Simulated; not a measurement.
# LiCrAg2Se4, a composed functional: a self-consistent calculation at fixed positions

Program: an electronic-structure code (development build), plane waves with its own PAW datasets. The cell is a known structure type with other elements put in, at an estimated volume. It was generated, and needn't be a real material.

## Input

Lengths are in Å, energies in eV and positions fractional. Keys for the starting density, mixing and convergence are left out.

```yaml
crystal:
  lattice:
    - [-3.323006, 3.50234, 3.893746]
    - [3.323006, -3.50234, 3.893746]
    - [3.323006, 3.50234, -3.893746]
  atoms:
    - { symbol: Li, position: [0.0, 0.0, 0.0] }
    - { symbol: Cr, position: [0.5, 0.5, 0.0] }
    - { symbol: Ag, position: [0.69269, 0.19269, 0.5] }
    - { symbol: Ag, position: [0.30731, 0.80731, 0.5] }
    - { symbol: Se, position: [0.52386, 0.53313, 0.40103] }
    - { symbol: Se, position: [0.1321, 0.12283, 0.59897] }
    - { symbol: Se, position: [0.47614, 0.87717, 0.00927] }
    - { symbol: Se, position: [0.8679, 0.46687, 0.99073] }
kpoints:
  mp_grid: { grid: [4, 4, 4], shift: [0.5, 0.5, 0.5] }
magnetization:
  spin_polarized: false
scf:
  occupations: { method: cold, width: 0.0639 }
  lower_state_search: "off"
hamiltonian:
  pseudopotentials: { kind: paw }
  xc: { exchange: slater, correlation: pbe }
basis:
  ecutwfc: 420
```

## Result

- Free energy: -39687.5199 eV per cell, -4960.9400 eV per atom (its zero depends on the PAW datasets)
- Energy extrapolated to zero smearing: -39687.5201 eV per cell
- Valence electrons: 119
- k-points at the start of the run: 17
- Spin: not polarised

Electrons near each atom are the smooth valence density's integral over a sphere (radii in Å: Li 1.40, Cr 1.40, Ag 1.40, Se 1.40). The spheres may overlap, only waves up to 11 Å⁻¹ are summed, and the values aren't ionic charges.

| Atom | Electrons |
|---|---|
| Li 1 | 2.30 |
| Cr 2 | 13.48 |
| Ag 3 | 18.17 |
| Ag 4 | 18.17 |
| Se 5 | 15.04 |
| Se 6 | 15.04 |
| Se 7 | 15.04 |
| Se 8 | 15.04 |

Long-wave Fourier components of the smooth valence density, as its integral over the cell times exp(-iG·r), in electrons:

| h k l | d, Å | Re | Im |
|---|---|---|---|
| 0 1 -1 | 5.208 | -29.9 | 0.00 |
| 1 0 0 | 5.208 | -29.9 | 0.00 |
| 0 1 0 | 5.055 | -5.38 | 0.00 |
| 1 0 -1 | 5.055 | -5.38 | 0.00 |
| 0 0 1 | 4.821 | -13.0 | 0.00 |
| 1 -1 0 | 4.821 | -13.0 | 0.00 |
| 1 1 -1 | 3.894 | -37.0 | 0.00 |
| 1 -1 1 | 3.502 | 2.98 | 0.00 |
| 1 -1 -1 | 3.323 | -0.35 | 0.00 |
| 0 2 -1 | 3.029 | 27.8 | 32.8 |
| 1 1 0 | 3.029 | 27.8 | -32.8 |
| 1 1 -2 | 3.029 | 27.8 | -32.8 |
| 2 0 -1 | 3.029 | 27.8 | 32.8 |
| 0 1 -2 | 2.879 | 5.55 | 22.5 |

This state isn't known to be the ground state.
